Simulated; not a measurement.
# As4ScB2Co3, r2SCAN: a self-consistent calculation at fixed positions

Program: an electronic-structure code (development build), plane waves with its own PAW datasets. The cell is a stack of two films. It was generated, and needn't be a real material.

## Input

Lengths are in Å, energies in eV and positions fractional. Keys for the starting density, mixing and convergence are left out.

```yaml
crystal:
  lattice:
    - [3.247193, 0.001791, 0.053323]
    - [0.002767, 5.247955, -0.091849]
    - [0.149112, -0.166419, 10.106589]
  atoms:
    - { symbol: As, position: [0.348572, 0.58726, 0.112002] }
    - { symbol: As, position: [0.827137, 0.081669, 0.363369] }
    - { symbol: As, position: [0.354022, 0.064589, 0.15081] }
    - { symbol: As, position: [0.899021, 0.534807, 0.390071] }
    - { symbol: Sc, position: [0.284616, 0.790144, 0.874324] }
    - { symbol: B, position: [0.247174, 0.285877, 0.765753] }
    - { symbol: B, position: [0.366217, 0.751791, 0.639715] }
    - { symbol: Co, position: [0.751338, 0.278807, 0.875578], spin: 3.0 }
    - { symbol: Co, position: [0.792381, 0.543771, 0.689567], spin: 3.0 }
    - { symbol: Co, position: [0.801411, 0.032445, 0.69234], spin: 3.0 }
kpoints:
  mp_grid: { grid: [6, 4, 2], shift: [0.5, 0.5, 0.5] }
magnetization:
  spin_polarized: true
scf:
  occupations: { method: fermi_dirac }
hamiltonian:
  pseudopotentials: { kind: paw }
  xc: r2scan
basis:
  ecutwfc: 500
```

## Result

- Free energy: -37303.3373 eV per cell, -3730.3337 eV per atom (its zero depends on the PAW datasets)
- Energy extrapolated to zero smearing: -37303.2467 eV per cell
- Valence electrons: 128
- k-points at the start of the run: 24
- Spin: collinear
- Total spin moment of the cell: about 3.3 μB

Electrons near each atom are the smooth valence density's integral over a sphere (radii in Å: As 1.40, Sc 1.40, B 1.15, Co 1.39). The spheres may overlap, only waves up to 11 Å⁻¹ are summed, and the values aren't ionic charges. The spin moments are the program's own, from other spheres that don't overlap.

| Atom | Electrons | Spin moment, μB |
|---|---|---|
| As 1 | 13.92 | 0.00 |
| As 2 | 13.91 | 0.01 |
| As 3 | 13.94 | 0.01 |
| As 4 | 13.78 | 0.00 |
| Sc 5 | 9.59 | -0.10 |
| B 6 | 2.95 | -0.07 |
| B 7 | 2.78 | -0.09 |
| Co 8 | 16.95 | 1.29 |
| Co 9 | 17.10 | 0.95 |
| Co 10 | 16.88 | 1.43 |

Long-wave Fourier components of the smooth valence density, as its integral over the cell times exp(-iG·r), in electrons:

| h k l | d, Å | Re | Im |
|---|---|---|---|
| 0 0 1 | 10.098 | 4.36 | 13.6 |
| 0 1 0 | 5.246 | -1.38 | -7.19 |
| 0 0 2 | 5.049 | -26.5 | 2.07 |
| 0 1 -1 | 4.721 | -0.80 | 0.75 |
| 0 1 1 | 4.592 | 1.85 | -6.03 |
| 0 1 -2 | 3.701 | -22.5 | 6.12 |
| 0 1 2 | 3.578 | 5.33 | 2.19 |
| 0 0 3 | 3.366 | 8.74 | -26.0 |
| 1 0 0 | 3.246 | 6.07 | 27.4 |
| 1 0 1 | 3.119 | -47.1 | -20.2 |
| 1 0 -1 | 3.063 | 5.86 | -30.6 |
| 0 1 -3 | 2.878 | -6.93 | -2.49 |
| 0 1 3 | 2.790 | 4.52 | 11.8 |
| 1 0 2 | 2.770 | -23.3 | 2.89 |

This state isn't known to be the ground state.
